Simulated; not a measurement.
# Ca2Cu2F7, r2SCAN: a self-consistent calculation at fixed positions

Program: an electronic-structure code (development build), plane waves with its own PAW datasets. The cell is a crystal's, with a point defect. It was generated, and needn't be a real material.

## Input

Lengths are in Å, energies in eV and positions fractional. Keys for the starting density, mixing and convergence are left out.

```yaml
crystal:
  lattice:
    - [0.053268, 5.396947, -0.005146]
    - [5.532113, 0.053268, 0.006319]
    - [2.786626, 2.730046, -5.380103]
  atoms:
    - { symbol: Ca, position: [0.248294, 0.254687, 0.494093] }
    - { symbol: Ca, position: [0.744346, 0.751244, 0.501466] }
    - { symbol: Cu, position: [0.498612, 0.000792, 0.006613] }
    - { symbol: Cu, position: [6.0e-05, 0.512332, 0.995877] }
    - { symbol: F, position: [0.81, 0.309892, 0.746289] }
    - { symbol: F, position: [0.443809, 0.955598, 0.743479] }
    - { symbol: F, position: [0.951291, 0.802654, 0.748512] }
    - { symbol: F, position: [0.702324, 0.554055, 0.250256] }
    - { symbol: F, position: [0.207522, 0.684197, 0.253124] }
    - { symbol: F, position: [0.047234, 0.197117, 0.258259] }
    - { symbol: F, position: [0.549351, 0.050667, 0.251844] }
kpoints:
  mp_grid: { grid: [4, 4, 4], shift: [0.5, 0.0, 0.5] }
magnetization:
  spin_polarized: false
scf:
  occupations: { method: fermi_dirac }
  lower_state_search: "off"
hamiltonian:
  pseudopotentials: { kind: paw }
  xc: r2scan
basis:
  ecutwfc: 500
```

## Result

- Free energy: -22585.1651 eV per cell, -2053.1968 eV per atom (its zero depends on the PAW datasets)
- Energy extrapolated to zero smearing: -22585.0625 eV per cell
- Valence electrons: 107
- k-points at the start of the run: 32
- Spin: not polarised

Electrons near each atom are the smooth valence density's integral over a sphere (radii in Å: Ca 1.40, Cu 1.40, F 0.96). The spheres may overlap, only waves up to 11 Å⁻¹ are summed, and the values aren't ionic charges.

| Atom | Electrons |
|---|---|
| Ca 1 | 8.41 |
| Ca 2 | 8.35 |
| Cu 3 | 18.74 |
| Cu 4 | 18.76 |
| F 5 | 6.73 |
| F 6 | 6.73 |
| F 7 | 6.75 |
| F 8 | 6.76 |
| F 9 | 6.74 |
| F 10 | 6.73 |
| F 11 | 6.75 |

Long-wave Fourier components of the smooth valence density, as its integral over the cell times exp(-iG·r), in electrons:

| h k l | d, Å | Re | Im |
|---|---|---|---|
| 0 0 1 | 5.381 | 17.6 | -7.21 |
| 0 1 0 | 4.924 | 5.44 | 3.06 |
| 0 1 1 | 4.915 | -2.57 | 6.84 |
| 1 0 1 | 4.827 | -6.04 | 3.80 |
| 1 0 0 | 4.820 | 2.23 | 5.66 |
| 1 1 1 | 3.901 | -21.4 | 1.97 |
| 1 -1 0 | 3.825 | -32.0 | -5.42 |
| 1 1 0 | 3.159 | -41.8 | -5.00 |
| 1 1 2 | 3.158 | -40.7 | 7.44 |
| 1 -1 1 | 3.122 | -34.8 | -5.35 |
| 1 -1 -1 | 3.114 | -46.3 | 1.45 |
| 0 1 -1 | 3.013 | 1.73 | -3.30 |
| 0 1 2 | 3.006 | -4.03 | -2.83 |
| 1 0 2 | 2.990 | -1.02 | -2.43 |

This state isn't known to be the ground state.
